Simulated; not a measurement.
# Cu2Te2Pd, a composed functional: a self-consistent calculation at fixed positions

Program: an electronic-structure code (development build), plane waves with its own PAW datasets. The cell is a crystal's, with a point defect. It was generated, and needn't be a real material.

## Input

Lengths are in Å, energies in eV and positions fractional. Keys for the starting density, mixing and convergence are left out.

```yaml
crystal:
  lattice:
    - [3.312822, 0.052858, -0.025789]
    - [0.068556, 4.310114, 0.039117]
    - [-0.056859, 0.066495, 7.072705]
  atoms:
    - { symbol: Cu, position: [0.246002, 0.745007, 0.460246] }
    - { symbol: Cu, position: [0.737278, 0.243787, 0.548801] }
    - { symbol: Te, position: [0.251322, 0.24882, 0.228966] }
    - { symbol: Te, position: [0.750421, 0.755703, 0.774131] }
    - { symbol: Pd, position: [0.441277, 0.268183, 0.888653] }
kpoints:
  mp_grid: { grid: [5, 4, 3], shift: [0.5, 0.5, 0.5] }
magnetization:
  spin_polarized: false
scf:
  occupations: { method: fermi_dirac }
  lower_state_search: "off"
hamiltonian:
  pseudopotentials: { kind: paw }
  xc:
    exchange: { pbe: { weight: 1.0, kappa: 0.955, mu: 0.1783 } }
    correlation: { pbe: { weight: 1.0, beta: 0.0826 } }
basis:
  ecutwfc: 420
```

## Result

- Free energy: -34026.1016 eV per cell, -6805.2203 eV per atom (its zero depends on the PAW datasets)
- Energy extrapolated to zero smearing: -34026.0756 eV per cell
- Valence electrons: 88
- k-points at the start of the run: 30
- Spin: not polarised

Electrons near each atom are the smooth valence density's integral over a sphere (radii in Å: Cu 1.40, Te 1.40, Pd 1.40). The spheres may overlap, only waves up to 11 Å⁻¹ are summed, and the values aren't ionic charges.

| Atom | Electrons |
|---|---|
| Cu 1 | 18.43 |
| Cu 2 | 18.51 |
| Te 3 | 14.11 |
| Te 4 | 14.21 |
| Pd 5 | 17.52 |

Long-wave Fourier components of the smooth valence density, as its integral over the cell times exp(-iG·r), in electrons:

| h k l | d, Å | Re | Im |
|---|---|---|---|
| 0 0 1 | 7.071 | -17.9 | 11.6 |
| 0 1 0 | 4.308 | -1.00 | -14.3 |
| 0 1 1 | 3.710 | -5.59 | -10.6 |
| 0 1 -1 | 3.648 | 3.06 | -9.79 |
| 0 0 2 | 3.536 | 8.20 | 11.7 |
| 1 0 0 | 3.311 | -12.6 | -4.57 |
| 1 0 -1 | 3.018 | 16.3 | 4.64 |
| 1 0 1 | 2.980 | -31.2 | -10.0 |
| 0 1 2 | 2.759 | -9.40 | -2.57 |
| 0 1 -2 | 2.708 | 8.35 | 0.77 |
| 1 1 0 | 2.667 | 7.96 | 12.9 |
| 1 -1 0 | 2.586 | -6.02 | -9.39 |
| 1 1 -1 | 2.497 | -22.7 | 5.93 |
| 1 1 1 | 2.494 | -36.1 | 4.26 |

This state isn't known to be the ground state.
